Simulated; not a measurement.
# S6KTl2Mo, PBE: a self-consistent calculation at fixed positions

Program: an electronic-structure code (development build), plane waves with its own PAW datasets. The cell is a known structure type with other elements put in, then strained and with its atoms displaced. It was generated, and needn't be a real material.

## Input

Lengths are in Å, energies in eV and positions fractional. Keys for the starting density, mixing and convergence are left out.

```yaml
crystal:
  lattice:
    - [0.088647, 5.15439, 4.991919]
    - [5.136334, 0.185069, 4.895497]
    - [5.160663, 5.082296, 0.160741]
  atoms:
    - { symbol: S, position: [0.772235, 0.229892, 0.230621] }
    - { symbol: S, position: [0.214898, 0.777544, 0.231733] }
    - { symbol: S, position: [0.218144, 0.774643, 0.779645] }
    - { symbol: S, position: [0.773649, 0.23787, 0.772129] }
    - { symbol: S, position: [0.231399, 0.222777, 0.769881] }
    - { symbol: S, position: [0.785097, 0.767412, 0.221027] }
    - { symbol: K, position: [0.500991, 0.492298, 0.504218] }
    - { symbol: Tl, position: [0.249952, 0.247815, 0.262709] }
    - { symbol: Tl, position: [0.754316, 0.748552, 0.749532] }
    - { symbol: Mo, position: [0.002312, 0.012047, 0.992183] }
kpoints:
  mp_grid: { grid: [3, 3, 3], shift: [0.0, 0.5, 0.0] }
magnetization:
  spin_polarized: false
scf:
  occupations: { method: gaussian, width: 0.0107 }
  lower_state_search: "off"
hamiltonian:
  pseudopotentials: { kind: paw }
  xc: pbe
basis:
  ecutwfc: 420
```

## Result

- Free energy: -34794.1635 eV per cell, -3479.4163 eV per atom (its zero depends on the PAW datasets)
- Energy extrapolated to zero smearing: -34794.1627 eV per cell
- Valence electrons: 85
- k-points at the start of the run: 14
- Spin: not polarised

Electrons near each atom are the smooth valence density's integral over a sphere (radii in Å: S 1.32, K 1.40, Tl 1.40, Mo 1.40). The spheres may overlap, only waves up to 11 Å⁻¹ are summed, and the values aren't ionic charges.

| Atom | Electrons |
|---|---|
| S 1 | 5.24 |
| S 2 | 5.27 |
| S 3 | 5.25 |
| S 4 | 5.30 |
| S 5 | 5.43 |
| S 6 | 5.28 |
| K 7 | 8.09 |
| Tl 8 | 11.09 |
| Tl 9 | 11.09 |
| Mo 10 | 13.33 |

Long-wave Fourier components of the smooth valence density, as its integral over the cell times exp(-iG·r), in electrons:

| h k l | d, Å | Re | Im |
|---|---|---|---|
| 1 1 1 | 5.936 | 9.27 | -0.68 |
| 1 0 0 | 5.801 | 9.46 | -0.08 |
| 0 0 1 | 5.680 | 7.36 | 0.76 |
| 0 1 0 | 5.647 | 7.96 | -1.28 |
| 0 1 1 | 5.103 | 7.39 | 0.80 |
| 1 0 1 | 5.020 | 7.45 | 0.76 |
| 1 1 0 | 4.858 | 7.30 | -0.44 |
| 1 1 2 | 3.618 | 25.0 | -0.46 |
| 2 1 1 | 3.585 | 25.1 | -1.03 |
| 1 -1 0 | 3.540 | 24.7 | -1.54 |
| 1 2 1 | 3.540 | 24.5 | -1.69 |
| 1 0 -1 | 3.498 | 24.5 | 0.36 |
| 0 1 -1 | 3.404 | 23.7 | 0.42 |
| 1 2 2 | 3.103 | 1.33 | -0.56 |

This state isn't known to be the ground state.
